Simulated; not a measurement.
# VF6Cs2Mo, r2SCAN: a self-consistent calculation at fixed positions

Program: an electronic-structure code (development build), plane waves with its own PAW datasets. The cell is a slab in vacuum. It was generated, and needn't be a real material.

## Input

Lengths are in Å, energies in eV and positions fractional. Keys for the starting density, mixing and convergence are left out.

```yaml
crystal:
  lattice:
    - [6.379585, 0.0, 0.0]
    - [3.212443, 5.474114, 0.0]
    - [0.0, 0.0, 15.603151]
  atoms:
    - { symbol: V, position: [0.201764, 0.214438, 0.208194] }
    - { symbol: F, position: [0.072808, 0.471379, 0.28259] }
    - { symbol: F, position: [0.472432, 0.122201, 0.288734] }
    - { symbol: F, position: [0.37098, 0.913357, 0.128089] }
    - { symbol: F, position: [0.89909, 0.379651, 0.147854] }
    - { symbol: F, position: [0.296127, 0.373578, 0.153545] }
    - { symbol: F, position: [0.044134, 0.11806, 0.258642] }
    - { symbol: Cs, position: [0.498874, 0.556262, 0.30048] }
    - { symbol: Cs, position: [0.884369, 0.892647, 0.131081] }
    - { symbol: Mo, position: [0.518402, 0.56923, 0.034402] }
kpoints:
  mp_grid: { grid: [3, 4, 1], shift: [0.0, 0.5, 0.0] }
magnetization:
  spin_polarized: false
scf:
  occupations: { method: cold, width: 0.0832 }
  lower_state_search: "off"
hamiltonian:
  pseudopotentials: { kind: paw }
  xc: r2scan
basis:
  ecutwfc: 500
```

## Result

- Free energy: -24114.5946 eV per cell, -2411.4595 eV per atom (its zero depends on the PAW datasets)
- Energy extrapolated to zero smearing: -24114.6009 eV per cell
- Valence electrons: 87
- k-points at the start of the run: 6
- Spin: not polarised

Electrons near each atom are the smooth valence density's integral over a sphere (radii in Å: V 1.40, F 0.96, Cs 1.40, Mo 1.40). The spheres may overlap, only waves up to 11 Å⁻¹ are summed, and the values aren't ionic charges.

| Atom | Electrons |
|---|---|
| V 1 | 14.87 |
| F 2 | 6.77 |
| F 3 | 6.72 |
| F 4 | 6.70 |
| F 5 | 6.74 |
| F 6 | 6.85 |
| F 7 | 6.88 |
| Cs 8 | 6.68 |
| Cs 9 | 6.69 |
| Mo 10 | 12.19 |

Long-wave Fourier components of the smooth valence density, as its integral over the cell times exp(-iG·r), in electrons:

| h k l | d, Å | Re | Im |
|---|---|---|---|
| 0 0 1 | 15.603 | 29.3 | -66.4 |
| 0 0 2 | 7.802 | -29.1 | -27.2 |
| 1 1 0 | 5.522 | -7.21 | -14.7 |
| 1 0 0 | 5.502 | -4.98 | -18.0 |
| 0 1 0 | 5.474 | -9.59 | -15.9 |
| 1 1 1 | 5.206 | -4.42 | 4.88 |
| 1 1 -1 | 5.206 | 14.1 | -22.1 |
| 0 0 3 | 5.201 | -6.49 | 8.95 |
| 1 0 1 | 5.189 | -23.9 | -5.76 |
| 1 0 -1 | 5.189 | 11.7 | 1.22 |
| 0 1 1 | 5.165 | -25.4 | 4.62 |
| 0 1 -1 | 5.165 | 13.2 | 0.09 |
| 1 1 2 | 4.507 | 12.6 | 4.34 |
| 1 1 -2 | 4.507 | 27.4 | -2.23 |

This state isn't known to be the ground state.
